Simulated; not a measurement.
# V2Mn4O8, PBE +U: a self-consistent calculation at fixed positions

Program: an electronic-structure code (development build), plane waves with its own PAW datasets. The cell is a known structure type with other elements put in, at an estimated volume. It was generated, and needn't be a real material.

## Input

Lengths are in Å, energies in eV and positions fractional. Keys for the starting density, mixing and convergence are left out.

```yaml
crystal:
  lattice:
    - [0.0, 4.15184472, 4.15184472]
    - [4.15184472, 0.0, 4.15184472]
    - [4.15184472, 4.15184472, 0.0]
  atoms:
    - { symbol: V, position: [0.125, 0.125, 0.125] }
    - { symbol: V, position: [0.875, 0.875, 0.875] }
    - { symbol: Mn, position: [0.5, 0.5, 0.5] }
    - { symbol: Mn, position: [0.0, 0.5, 0.5] }
    - { symbol: Mn, position: [0.5, 0.5, 0.0] }
    - { symbol: Mn, position: [0.5, 0.0, 0.5] }
    - { symbol: O, position: [0.2622, 0.2622, 0.2622] }
    - { symbol: O, position: [0.2866, 0.7378, 0.7378] }
    - { symbol: O, position: [0.2622, 0.2622, 0.7134] }
    - { symbol: O, position: [0.7378, 0.2866, 0.7378] }
    - { symbol: O, position: [0.7134, 0.2622, 0.2622] }
    - { symbol: O, position: [0.7378, 0.7378, 0.7378] }
    - { symbol: O, position: [0.2622, 0.7134, 0.2622] }
    - { symbol: O, position: [0.7378, 0.7378, 0.2866] }
kpoints:
  mp_grid: { grid: [4, 4, 4], shift: [0.0, 0.0, 0.0] }
magnetization:
  spin_polarized: true
scf:
  occupations: { method: fermi_dirac }
hamiltonian:
  pseudopotentials: { kind: paw }
  xc: pbe
  hubbard:
    projectors: all-electron-ortho-atomic
    sites:
      - { species: Mn, l: d, u_eff: 5.17 }
      - { species: V, l: d, u_eff: 3.17 }
basis:
  ecutwfc: 420
```

## Result

- Free energy: -25950.2763 eV per cell, -1853.5912 eV per atom (its zero depends on the PAW datasets)
- Energy extrapolated to zero smearing: -25950.1936 eV per cell
- Valence electrons: 134
- k-points at the start of the run: 8
- Spin: collinear
- Total spin moment of the cell: about 22.0 μB

Electrons near each atom are the smooth valence density's integral over a sphere (radii in Å: V 1.40, Mn 1.40, O 0.95). The spheres may overlap, only waves up to 11 Å⁻¹ are summed, and the values aren't ionic charges. The spin moments are the program's own, from other spheres that don't overlap.

| Atom | Electrons | Spin moment, μB |
|---|---|---|
| V 1 | 12.50 | 1.74 |
| V 2 | 12.50 | 1.74 |
| Mn 3 | 15.26 | 3.77 |
| Mn 4 | 15.26 | 3.77 |
| Mn 5 | 15.26 | 3.77 |
| Mn 6 | 15.26 | 3.77 |
| O 7 | 5.82 | -0.05 |
| O 8 | 5.82 | -0.05 |
| O 9 | 5.82 | -0.05 |
| O 10 | 5.82 | -0.05 |
| O 11 | 5.82 | -0.05 |
| O 12 | 5.82 | -0.05 |
| O 13 | 5.82 | -0.05 |
| O 14 | 5.82 | -0.05 |

Long-wave Fourier components of the smooth valence density, as its integral over the cell times exp(-iG·r), in electrons:

| h k l | d, Å | Re | Im |
|---|---|---|---|
| 0 0 1 | 4.794 | -15.3 | 0.00 |
| 0 1 0 | 4.794 | -15.3 | 0.00 |
| 1 0 0 | 4.794 | -15.3 | 0.00 |
| 1 1 1 | 4.794 | 15.3 | 0.00 |
| 0 1 -1 | 2.936 | 17.1 | 0.00 |
| 1 0 -1 | 2.936 | 17.1 | 0.00 |
| 1 1 2 | 2.936 | -17.1 | 0.00 |
| 1 -1 0 | 2.936 | 17.1 | 0.00 |
| 1 2 1 | 2.936 | -17.1 | 0.00 |
| 2 1 1 | 2.936 | -17.1 | 0.00 |
| 0 1 2 | 2.504 | -27.4 | 0.00 |
| 0 2 1 | 2.504 | -27.4 | 0.00 |
| 1 0 2 | 2.504 | -27.4 | 0.00 |
| 1 -1 1 | 2.504 | 27.4 | 0.00 |

This state isn't known to be the ground state.
